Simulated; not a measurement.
# NbF5Rb2, PBE: a self-consistent calculation at fixed positions

Program: an electronic-structure code (development build), plane waves with its own PAW datasets. The cell is a crystal's, with a point defect. It was generated, and needn't be a real material.

## Input

Lengths are in Å, energies in eV and positions fractional. Keys for the starting density, mixing and convergence are left out.

```yaml
crystal:
  lattice:
    - [3.054729, 5.282122, -0.009523]
    - [-3.030547, 5.26816, -0.002815]
    - [-0.005304, -0.005633, 4.82578]
  atoms:
    - { symbol: Nb, position: [0.012227, 0.001554, 0.995911] }
    - { symbol: F, position: [0.183052, 0.681191, 0.176848] }
    - { symbol: F, position: [0.138815, 0.141411, 0.193035] }
    - { symbol: F, position: [0.732609, 0.147607, 0.186248] }
    - { symbol: F, position: [0.866454, 0.304112, 0.785628] }
    - { symbol: F, position: [0.859817, 0.84759, 0.795571] }
    - { symbol: Rb, position: [0.333691, 0.339034, 0.659883] }
    - { symbol: Rb, position: [0.671502, 0.660476, 0.347253] }
kpoints:
  mp_grid: { grid: [4, 4, 4], shift: [0.0, 0.5, 0.5] }
magnetization:
  spin_polarized: false
scf:
  occupations: { method: fermi_dirac }
  lower_state_search: "off"
hamiltonian:
  pseudopotentials: { kind: paw }
  xc: pbe
basis:
  ecutwfc: 420
```

## Result

- Free energy: -15132.9245 eV per cell, -1891.6156 eV per atom (its zero depends on the PAW datasets)
- Energy extrapolated to zero smearing: -15132.8303 eV per cell
- Valence electrons: 66
- k-points at the start of the run: 32
- Spin: not polarised

Electrons near each atom are the smooth valence density's integral over a sphere (radii in Å: Nb 1.40, F 0.96, Rb 1.40). The spheres may overlap, only waves up to 11 Å⁻¹ are summed, and the values aren't ionic charges.

| Atom | Electrons |
|---|---|
| Nb 1 | 13.40 |
| F 2 | 6.76 |
| F 3 | 6.90 |
| F 4 | 6.86 |
| F 5 | 6.78 |
| F 6 | 6.78 |
| Rb 7 | 7.46 |
| Rb 8 | 7.46 |

Long-wave Fourier components of the smooth valence density, as its integral over the cell times exp(-iG·r), in electrons:

| h k l | d, Å | Re | Im |
|---|---|---|---|
| 1 0 0 | 5.282 | 18.1 | 4.65 |
| 1 1 0 | 5.275 | 12.9 | 2.64 |
| 0 1 0 | 5.261 | 9.84 | -5.11 |
| 0 0 1 | 4.826 | 13.3 | -4.54 |
| 1 0 -1 | 3.568 | 19.4 | -2.51 |
| 1 1 -1 | 3.565 | 18.9 | 6.34 |
| 0 1 1 | 3.558 | 16.8 | -4.08 |
| 1 0 1 | 3.557 | 9.66 | 2.21 |
| 1 1 1 | 3.557 | 8.36 | -3.42 |
| 0 1 -1 | 3.555 | 8.80 | 1.73 |
| 2 1 0 | 3.051 | 11.8 | -1.14 |
| 1 -1 0 | 3.043 | 10.9 | 3.98 |
| 1 2 0 | 3.039 | -0.12 | -1.83 |
| 2 0 0 | 2.641 | -8.66 | -0.59 |

This state isn't known to be the ground state.
